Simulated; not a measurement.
# BiRb2NaF6, r2SCAN with spin-orbit coupling: a self-consistent calculation at fixed positions

Program: an electronic-structure code (development build), plane waves with its own PAW datasets. The cell is strained, with displaced atoms. It was generated, and needn't be a real material.

## Input

Lengths are in Å, energies in eV and positions fractional. Keys for the starting density, mixing and convergence are left out.

```yaml
crystal:
  lattice:
    - [-0.025289, 4.587278, 4.52783]
    - [4.505378, -0.001161, 4.503703]
    - [4.537421, 4.595193, -0.033204]
  atoms:
    - { symbol: Bi, position: [0.990295, 0.978377, 0.038534] }
    - { symbol: Rb, position: [0.300131, 0.235759, 0.190052] }
    - { symbol: Rb, position: [0.770503, 0.7317, 0.719636] }
    - { symbol: Na, position: [0.503655, 0.509991, 0.496894] }
    - { symbol: F, position: [0.742448, 0.222485, 0.268915] }
    - { symbol: F, position: [0.247864, 0.718365, 0.252233] }
    - { symbol: F, position: [0.255587, 0.735956, 0.750683] }
    - { symbol: F, position: [0.793982, 0.175517, 0.763943] }
    - { symbol: F, position: [0.239879, 0.257233, 0.741287] }
    - { symbol: F, position: [0.74577, 0.794243, 0.215868] }
kpoints:
  mp_grid: { grid: [4, 4, 4], shift: [0.5, 0.0, 0.5] }
magnetization:
  noncollinear: true
  spin_orbit: true
scf:
  occupations: { method: fermi_dirac, width: 0.0368 }
hamiltonian:
  pseudopotentials: { kind: paw_fr }
  xc: r2scan
basis:
  ecutwfc: 500
```

## Result

- Free energy: -25281.5088 eV per cell, -2528.1509 eV per atom (its zero depends on the PAW datasets)
- Energy extrapolated to zero smearing: -25281.5088 eV per cell
- Valence electrons: 84
- k-points at the start of the run: 32
- Spin: spinor wavefunctions, with every site's spin moment under 0.01 μB

Electrons near each atom are the smooth valence density's integral over a sphere (radii in Å: Bi 1.40, Rb 1.40, Na 1.40, F 0.96). The spheres may overlap, only waves up to 11 Å⁻¹ are summed, and the values aren't ionic charges.

| Atom | Electrons |
|---|---|
| Bi 1 | 12.89 |
| Rb 2 | 7.45 |
| Rb 3 | 7.44 |
| Na 4 | 8.36 |
| F 5 | 6.73 |
| F 6 | 6.73 |
| F 7 | 6.71 |
| F 8 | 6.72 |
| F 9 | 6.70 |
| F 10 | 6.80 |

Long-wave Fourier components of the smooth valence density, as its integral over the cell times exp(-iG·r), in electrons:

| h k l | d, Å | Re | Im |
|---|---|---|---|
| 0 0 1 | 5.285 | 5.26 | -2.18 |
| 1 0 0 | 5.273 | 4.02 | 0.67 |
| 0 1 0 | 5.235 | 7.14 | 2.33 |
| 1 1 1 | 5.234 | 5.49 | 0.06 |
| 1 0 1 | 4.592 | 19.1 | 1.18 |
| 0 1 1 | 4.534 | 19.3 | -3.69 |
| 1 1 0 | 4.532 | 18.7 | 8.71 |
| 0 1 -1 | 3.229 | 13.5 | 2.12 |
| 1 1 2 | 3.228 | 11.5 | 1.65 |
| 1 0 -1 | 3.226 | 11.3 | -2.85 |
| 1 -1 0 | 3.224 | 13.7 | 5.52 |
| 2 1 1 | 3.222 | 12.9 | -1.10 |
| 1 2 1 | 3.185 | 11.4 | 6.81 |
| 1 0 2 | 2.768 | -2.10 | -2.23 |

This state isn't known to be the ground state.
